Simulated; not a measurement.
# HoH2, PBEsol with spin-orbit coupling: a self-consistent calculation at fixed positions

Program: an electronic-structure code (development build), plane waves with its own PAW datasets. The cell is strained, with displaced atoms. It was generated, and needn't be a real material.

## Input

Lengths are in Å, energies in eV and positions fractional. Keys for the starting density, mixing and convergence are left out.

```yaml
crystal:
  lattice:
    - [0.001988, 2.493682, 2.49235]
    - [2.454649, 0.018056, 2.476282]
    - [2.54484, 2.567805, -0.072135]
  atoms:
    - { symbol: Ho, position: [0.03005, 0.014674, 0.996965], spin: 4, spin_axis: [0.70378, 0.71013, -0.01995] }
    - { symbol: H, position: [0.216401, 0.173924, 0.293524] }
    - { symbol: H, position: [0.736834, 0.811896, 0.736481] }
kpoints:
  mp_grid: { grid: [6, 6, 6], shift: [0.5, 0.5, 0.5] }
magnetization:
  noncollinear: true
  spin_orbit: true
scf:
  occupations: { method: fermi_dirac }
hamiltonian:
  pseudopotentials: { kind: paw_fr }
  xc: pbesol
basis:
  ecutwfc: 420
```

## Result

- Free energy: -11253.7199 eV per cell, -3751.2400 eV per atom (its zero depends on the PAW datasets)
- Energy extrapolated to zero smearing: -11253.6696 eV per cell
- Valence electrons: 23
- k-points at the start of the run: 216
- Spin: spinor wavefunctions
- Total spin moment of the cell: about (2.0, 2.1, 1.9) μB

Electrons near each atom are the smooth valence density's integral over a sphere (radii in Å: Ho 1.40, H 0.66). The spheres may overlap, only waves up to 11 Å⁻¹ are summed, and the values aren't ionic charges. The spin moments are the program's own, under a smooth weight round each atom that overlaps its neighbours', so an atom can show some of a neighbour's spin and they needn't add up to the total.

| Atom | Electrons | Spin moment (x, y, z), μB |
|---|---|---|
| Ho 1 | 19.04 | 1.90, 2.09, 1.85 |
| H 2 | 0.72 | 0.14, 0.16, 0.14 |
| H 3 | 0.71 | 0.11, 0.12, 0.10 |

Long-wave Fourier components of the smooth valence density, as the integral over the cell of the density times exp(-iG·r), in electrons:

| h k l | d, Å | Re | Im |
|---|---|---|---|
| 0 0 1 | 2.994 | 13.2 | 0.27 |
| 1 1 1 | 2.881 | 12.2 | -3.42 |
| 1 0 0 | 2.878 | 13.0 | -2.44 |
| 0 1 0 | 2.853 | 13.6 | -1.17 |
| 1 0 1 | 2.520 | 10.4 | -2.07 |
| 1 1 0 | 2.519 | 10.2 | -3.52 |
| 0 1 1 | 2.496 | 10.4 | -0.79 |
| 1 1 2 | 1.806 | 8.74 | -1.96 |
| 1 0 -1 | 1.804 | 8.77 | -1.49 |
| 0 1 -1 | 1.801 | 8.78 | -0.81 |
| 2 1 1 | 1.763 | 7.81 | -3.25 |
| 1 2 1 | 1.743 | 7.84 | -2.61 |
| 1 -1 0 | 1.742 | 8.43 | -0.68 |
| 1 0 2 | 1.548 | 6.41 | -0.95 |

This state isn't known to be the ground state. An open f shell has many self-consistent states, and a run often ends in a higher one.
